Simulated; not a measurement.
# Ni2LiSn, PBE: a self-consistent calculation at fixed positions

Program: an electronic-structure code (development build), plane waves with its own PAW datasets. The cell is strained, with displaced atoms. It was generated, and needn't be a real material.

## Input

Lengths are in Å, energies in eV and positions fractional. Keys for the starting density, mixing and convergence are left out.

```yaml
crystal:
  lattice:
    - [0.007874, 2.902495, 2.983143]
    - [3.020724, -0.031475, 3.022492]
    - [2.914345, 2.835465, 0.074904]
  atoms:
    - { symbol: Ni, position: [0.249815, 0.257382, 0.238887] }
    - { symbol: Ni, position: [0.749479, 0.756794, 0.745193] }
    - { symbol: Li, position: [0.500018, 0.510785, 0.490142] }
    - { symbol: Sn, position: [0.995017, 0.996482, 0.015716] }
kpoints:
  mp_grid: { grid: [5, 5, 6], shift: [0.5, 0.5, 0.5] }
magnetization:
  spin_polarized: false
scf:
  occupations: { method: fermi_dirac }
  lower_state_search: "off"
hamiltonian:
  pseudopotentials: { kind: paw }
  xc: pbe
basis:
  ecutwfc: 420
```

## Result

- Free energy: -17909.2477 eV per cell, -4477.3119 eV per atom (its zero depends on the PAW datasets)
- Energy extrapolated to zero smearing: -17909.2090 eV per cell
- Valence electrons: 53
- k-points at the start of the run: 75
- Spin: not polarised

Electrons near each atom are the smooth valence density's integral over a sphere (radii in Å: Ni 1.38, Li 1.40, Sn 1.40). The spheres may overlap, only waves up to 11 Å⁻¹ are summed, and the values aren't ionic charges.

| Atom | Electrons |
|---|---|
| Ni 1 | 17.79 |
| Ni 2 | 17.81 |
| Li 3 | 3.37 |
| Sn 4 | 12.74 |

Long-wave Fourier components of the smooth valence density, as its integral over the cell times exp(-iG·r), in electrons:

| h k l | d, Å | Re | Im |
|---|---|---|---|
| 0 1 0 | 3.458 | 7.01 | 0.35 |
| 1 1 1 | 3.409 | 6.48 | -0.40 |
| 1 0 0 | 3.400 | 6.93 | 0.28 |
| 0 0 1 | 3.296 | 7.30 | -0.97 |
| 1 1 0 | 2.963 | -17.1 | 1.46 |
| 0 1 1 | 2.961 | -17.2 | -0.79 |
| 1 0 1 | 2.883 | -17.0 | -1.82 |
| 1 2 1 | 2.136 | 29.3 | -1.06 |
| 1 -1 0 | 2.102 | 28.9 | 1.17 |
| 2 1 1 | 2.080 | 28.6 | 0.13 |
| 1 0 -1 | 2.055 | 28.2 | -0.42 |
| 0 1 -1 | 2.053 | 28.1 | -1.57 |
| 1 1 2 | 2.031 | 27.9 | 0.55 |
| 0 2 1 | 1.816 | 2.81 | -0.14 |

This state isn't known to be the ground state.
